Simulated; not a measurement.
# Ti8O23Ca8, r2SCAN +U: a self-consistent calculation at fixed positions

Program: an electronic-structure code (development build), plane waves with its own PAW datasets. The cell is a crystal's, with a point defect. It was generated, and needn't be a real material.

## Input

Lengths are in Å, energies in eV and positions fractional. Keys for the starting density, mixing and convergence are left out.

```yaml
crystal:
  lattice:
    - [7.78325338, 0.0, 0.0]
    - [0.0, 7.78325338, 0.0]
    - [0.0, 0.0, 7.78325338]
  atoms:
    - { symbol: Ti, position: [0.0, 0.0, 0.0] }
    - { symbol: Ti, position: [0.0, 0.0, 0.5] }
    - { symbol: Ti, position: [0.0, 0.5, 0.0] }
    - { symbol: Ti, position: [0.0, 0.5, 0.5] }
    - { symbol: Ti, position: [0.5, 0.0, 0.0] }
    - { symbol: Ti, position: [0.5, 0.0, 0.5] }
    - { symbol: Ti, position: [0.5, 0.5, 0.0036885] }
    - { symbol: Ti, position: [0.5, 0.5, 0.4963115], spin: 1.0 }
    - { symbol: O, position: [0.25, 0.0, 0.0] }
    - { symbol: O, position: [0.25, 0.0, 0.5] }
    - { symbol: O, position: [0.25, 0.5, 0.0] }
    - { symbol: O, position: [0.240362895, 0.5, 0.500142186] }
    - { symbol: O, position: [0.75, 0.0, 0.0] }
    - { symbol: O, position: [0.75, 0.0, 0.5] }
    - { symbol: O, position: [0.75, 0.5, 0.0] }
    - { symbol: O, position: [0.759637105, 0.5, 0.500142186] }
    - { symbol: O, position: [0.0, 0.25, 0.0] }
    - { symbol: O, position: [0.0, 0.25, 0.5] }
    - { symbol: O, position: [0.0, 0.75, 0.0] }
    - { symbol: O, position: [0.0, 0.75, 0.5] }
    - { symbol: O, position: [0.5, 0.25, 0.0] }
    - { symbol: O, position: [0.5, 0.240362895, 0.500142186] }
    - { symbol: O, position: [0.5, 0.75, 0.0] }
    - { symbol: O, position: [0.5, 0.759637105, 0.500142186] }
    - { symbol: O, position: [0.0, 0.0, 0.25] }
    - { symbol: O, position: [0.0, 0.0, 0.75] }
    - { symbol: O, position: [0.0, 0.5, 0.25] }
    - { symbol: O, position: [0.0, 0.5, 0.75] }
    - { symbol: O, position: [0.5, 0.0, 0.25] }
    - { symbol: O, position: [0.5, 0.0, 0.75] }
    - { symbol: O, position: [0.5, 0.5, 0.240361846] }
    - { symbol: Ca, position: [0.25, 0.25, 0.25] }
    - { symbol: Ca, position: [0.25, 0.25, 0.75] }
    - { symbol: Ca, position: [0.25, 0.75, 0.25] }
    - { symbol: Ca, position: [0.25, 0.75, 0.75] }
    - { symbol: Ca, position: [0.75, 0.25, 0.25] }
    - { symbol: Ca, position: [0.75, 0.25, 0.75] }
    - { symbol: Ca, position: [0.75, 0.75, 0.25] }
    - { symbol: Ca, position: [0.75, 0.75, 0.75] }
kpoints:
  mp_grid: { grid: [3, 3, 3], shift: [0.0, 0.0, 0.0] }
magnetization:
  spin_polarized: true
scf:
  occupations: { method: gaussian, width: 0.0881 }
hamiltonian:
  pseudopotentials: { kind: paw }
  xc: r2scan
  hubbard:
    projectors: all-electron-ortho-atomic
    sites: [{ species: Ti, l: d, u_eff: 4.69 }]
basis:
  ecutwfc: 500
total_charge: 1
```

## Result

- Free energy: -47733.7057 eV per cell, -1223.9412 eV per atom (its zero depends on the PAW datasets)
- Energy extrapolated to zero smearing: -47733.7057 eV per cell
- Valence electrons: 313
- k-points at the start of the run: 6
- Spin: collinear

Electrons near each atom are the smooth valence density's integral over a sphere (radii in Å: Ti 1.40, O 0.95, Ca 1.40). The spheres may overlap, only waves up to 11 Å⁻¹ are summed, and the values aren't ionic charges. The spin moments are the program's own, from other spheres that don't overlap.

| Atom | Electrons | Spin moment, μB |
|---|---|---|
| Ti 1 | 11.93 | 0.00 |
| Ti 2 | 11.93 | 0.00 |
| Ti 3 | 11.93 | 0.00 |
| Ti 4 | 12.20 | 0.00 |
| Ti 5 | 11.93 | 0.00 |
| Ti 6 | 12.20 | 0.00 |
| Ti 7 | 11.86 | 0.07 |
| Ti 8 | 11.23 | 0.37 |
| O 9 | 5.79 | 0.00 |
| O 10 | 5.79 | 0.00 |
| O 11 | 5.78 | 0.01 |
| O 12 | 5.78 | -0.01 |
| O 13 | 5.79 | 0.00 |
| O 14 | 5.79 | 0.00 |
| O 15 | 5.78 | 0.01 |
| O 16 | 5.78 | -0.01 |
| O 17 | 5.79 | 0.00 |
| O 18 | 5.79 | 0.00 |
| O 19 | 5.79 | 0.00 |
| O 20 | 5.79 | 0.00 |
| O 21 | 5.78 | 0.01 |
| O 22 | 5.78 | -0.01 |
| O 23 | 5.78 | 0.01 |
| O 24 | 5.78 | -0.01 |
| O 25 | 5.79 | 0.00 |
| O 26 | 5.79 | 0.00 |
| O 27 | 5.79 | 0.00 |
| O 28 | 5.79 | 0.00 |
| O 29 | 5.79 | 0.00 |
| O 30 | 5.79 | 0.00 |
| O 31 | 5.79 | -0.01 |
| Ca 32 | 8.30 | 0.00 |
| Ca 33 | 8.30 | 0.01 |
| Ca 34 | 8.30 | 0.00 |
| Ca 35 | 8.30 | 0.01 |
| Ca 36 | 8.30 | 0.00 |
| Ca 37 | 8.30 | 0.01 |
| Ca 38 | 8.30 | 0.00 |
| Ca 39 | 8.30 | 0.01 |

Long-wave Fourier components of the smooth valence density, as its integral over the cell times exp(-iG·r), in electrons:

| h k l | d, Å | Re | Im |
|---|---|---|---|
| 0 0 1 | 7.783 | 0.32 | -6.35 |
| 0 1 0 | 7.783 | 6.77 | 0.00 |
| 1 0 0 | 7.783 | 6.77 | 0.00 |
| 0 1 1 | 5.504 | -1.03 | 6.12 |
| 0 1 -1 | 5.504 | -1.03 | -6.12 |
| 1 0 1 | 5.504 | -1.03 | 6.12 |
| 1 0 -1 | 5.504 | -1.03 | -6.12 |
| 1 1 0 | 5.504 | -7.12 | 0.00 |
| 1 -1 0 | 5.504 | -7.12 | 0.00 |
| 1 1 1 | 4.494 | 1.64 | -5.89 |
| 1 1 -1 | 4.494 | 1.64 | 5.89 |
| 1 -1 1 | 4.494 | 1.64 | -5.89 |
| 1 -1 -1 | 4.494 | 1.64 | 5.89 |
| 0 0 2 | 3.892 | 60.1 | -0.72 |

This state isn't known to be the ground state.
